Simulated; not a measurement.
# Er2Pt4, PBE +U: a self-consistent calculation at fixed positions

Program: an electronic-structure code (development build), plane waves with its own PAW datasets. The cell matches entry 1524291 of the Crystallography Open Database, at 1.007 times its volume per atom.

## Input

Lengths are in Å, energies in eV and positions fractional. Keys for the starting density, mixing and convergence are left out.

```yaml
crystal:
  lattice:
    - [0.0, 3.79640798, 3.79640798]
    - [3.79640798, 0.0, 3.79640798]
    - [3.79640798, 3.79640798, 0.0]
  atoms:
    - { symbol: Er, position: [0.0, 0.0, 0.0], spin: 3.0 }
    - { symbol: Er, position: [0.25, 0.25, 0.25], spin: 3.0 }
    - { symbol: Pt, position: [0.625, 0.625, 0.625] }
    - { symbol: Pt, position: [0.125, 0.625, 0.625] }
    - { symbol: Pt, position: [0.625, 0.625, 0.125] }
    - { symbol: Pt, position: [0.625, 0.125, 0.625] }
kpoints:
  mp_grid: { grid: [4, 4, 4], shift: [0.0, 0.0, 0.0] }
magnetization:
  spin_polarized: true
scf:
  occupations: { method: fermi_dirac, width: 0.0299 }
hamiltonian:
  pseudopotentials: { kind: paw }
  xc: pbe
  hubbard:
    projectors: all-electron-ortho-atomic
    sites: [{ species: Er, l: f, u_eff: 3.89 }]
basis:
  ecutwfc: 420
```

## Result

- Free energy: -74271.7591 eV per cell, -12378.6265 eV per atom (its zero depends on the PAW datasets)
- Energy extrapolated to zero smearing: -74271.7460 eV per cell
- Valence electrons: 116
- k-points at the start of the run: 36 (the crystal's symmetry wasn't imposed)
- Spin: collinear
- Total spin moment of the cell: about 5.6 μB

Electrons near each atom are the smooth valence density's integral over a sphere (radii in Å: Er 1.40, Pt 1.40). The spheres may overlap, only waves up to 11 Å⁻¹ are summed, and the values aren't ionic charges. The spin moments are the program's own, from other spheres that don't overlap.

| Atom | Electrons | Spin moment, μB |
|---|---|---|
| Er 1 | 19.91 | 2.78 |
| Er 2 | 19.91 | 2.78 |
| Pt 3 | 17.18 | 0.01 |
| Pt 4 | 17.18 | 0.01 |
| Pt 5 | 17.18 | 0.01 |
| Pt 6 | 17.18 | 0.01 |

Long-wave Fourier components of the smooth valence density, as its integral over the cell times exp(-iG·r), in electrons:

| h k l | d, Å | Re | Im |
|---|---|---|---|
| 1 1 1 | 4.384 | -2.38 | -2.39 |
| 0 1 0 | 4.384 | -2.39 | 2.39 |
| 1 0 0 | 4.384 | -2.39 | 2.38 |
| 0 0 1 | 4.384 | -2.39 | 2.39 |
| 1 1 2 | 2.684 | 26.5 | 0.00 |
| 1 2 1 | 2.684 | 26.5 | 0.00 |
| 1 -1 0 | 2.684 | 26.5 | 0.00 |
| 2 1 1 | 2.684 | 26.5 | 0.00 |
| 0 1 -1 | 2.684 | 26.5 | 0.00 |
| 1 0 -1 | 2.684 | 26.5 | 0.00 |
| 2 2 1 | 2.289 | 22.9 | -22.9 |
| 0 1 2 | 2.289 | 22.9 | 22.9 |
| 0 2 1 | 2.289 | 22.9 | 22.9 |
| 1 0 2 | 2.289 | 22.9 | 22.9 |

This state isn't known to be the ground state. An open f shell has many self-consistent states, and a run often ends in a higher one.
